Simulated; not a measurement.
# Ba4Sb4Mg2, PBE: a self-consistent calculation at fixed positions

Program: an electronic-structure code (development build), plane waves with its own PAW datasets. The cell is a known structure type with other elements put in, then strained and with its atoms displaced. It was generated, and needn't be a real material.

## Input

Lengths are in Å, energies in eV and positions fractional. Keys for the starting density, mixing and convergence are left out.

```yaml
crystal:
  lattice:
    - [-0.00547, -0.029424, 7.107708]
    - [7.306653, -3.732681, 3.563502]
    - [7.309817, 3.728149, -3.574611]
  atoms:
    - { symbol: Ba, position: [0.309198, 0.066064, 0.671552] }
    - { symbol: Ba, position: [0.700567, 0.933819, 0.343341] }
    - { symbol: Ba, position: [0.198176, 0.652163, 0.068181] }
    - { symbol: Ba, position: [0.791816, 0.331458, 0.928679] }
    - { symbol: Sb, position: [0.270765, 0.831881, 0.401788] }
    - { symbol: Sb, position: [0.713808, 0.179695, 0.603629] }
    - { symbol: Sb, position: [0.2114, 0.400474, 0.820458] }
    - { symbol: Sb, position: [0.786261, 0.593654, 0.185012] }
    - { symbol: Mg, position: [0.254966, 0.501552, 0.50914] }
    - { symbol: Mg, position: [0.756323, 0.50366, 0.505014] }
kpoints:
  mp_grid: { grid: [4, 3, 3], shift: [0.5, 0.5, 0.5] }
magnetization:
  spin_polarized: false
scf:
  occupations: { method: fermi_dirac }
  lower_state_search: "off"
hamiltonian:
  pseudopotentials: { kind: paw }
  xc: pbe
basis:
  ecutwfc: 420
```

## Result

- Free energy: -53593.1638 eV per cell, -5359.3164 eV per atom (its zero depends on the PAW datasets)
- Energy extrapolated to zero smearing: -53593.1617 eV per cell
- Valence electrons: 120
- k-points at the start of the run: 18
- Spin: not polarised

Electrons near each atom are the smooth valence density's integral over a sphere (radii in Å: Ba 1.40, Sb 1.40, Mg 1.40). The spheres may overlap, only waves up to 11 Å⁻¹ are summed, and the values aren't ionic charges.

| Atom | Electrons |
|---|---|
| Ba 1 | 7.34 |
| Ba 2 | 7.34 |
| Ba 3 | 7.33 |
| Ba 4 | 7.35 |
| Sb 5 | 13.18 |
| Sb 6 | 13.19 |
| Sb 7 | 13.22 |
| Sb 8 | 13.18 |
| Mg 9 | 9.00 |
| Mg 10 | 8.99 |

Long-wave Fourier components of the smooth valence density, as its integral over the cell times exp(-iG·r), in electrons:

| h k l | d, Å | Re | Im |
|---|---|---|---|
| 0 1 1 | 7.308 | 23.6 | -1.36 |
| 0 1 0 | 6.626 | -22.0 | -0.97 |
| 0 0 1 | 6.623 | -22.6 | 1.48 |
| 1 0 -1 | 6.396 | -1.56 | 0.84 |
| 1 1 0 | 6.388 | 0.53 | 0.86 |
| 1 1 -1 | 5.158 | 0.97 | 0.30 |
| 1 0 0 | 5.115 | 0.86 | 0.08 |
| 1 0 -2 | 4.215 | -21.1 | -1.87 |
| 1 2 0 | 4.213 | 22.5 | -0.68 |
| 1 -1 -1 | 4.194 | 23.6 | 2.50 |
| 1 1 1 | 4.188 | -22.8 | 0.04 |
| 0 2 1 | 4.076 | -15.5 | -2.01 |
| 0 1 2 | 4.073 | -14.8 | 3.45 |
| 1 -1 -2 | 4.021 | -2.35 | -0.39 |

This state isn't known to be the ground state.
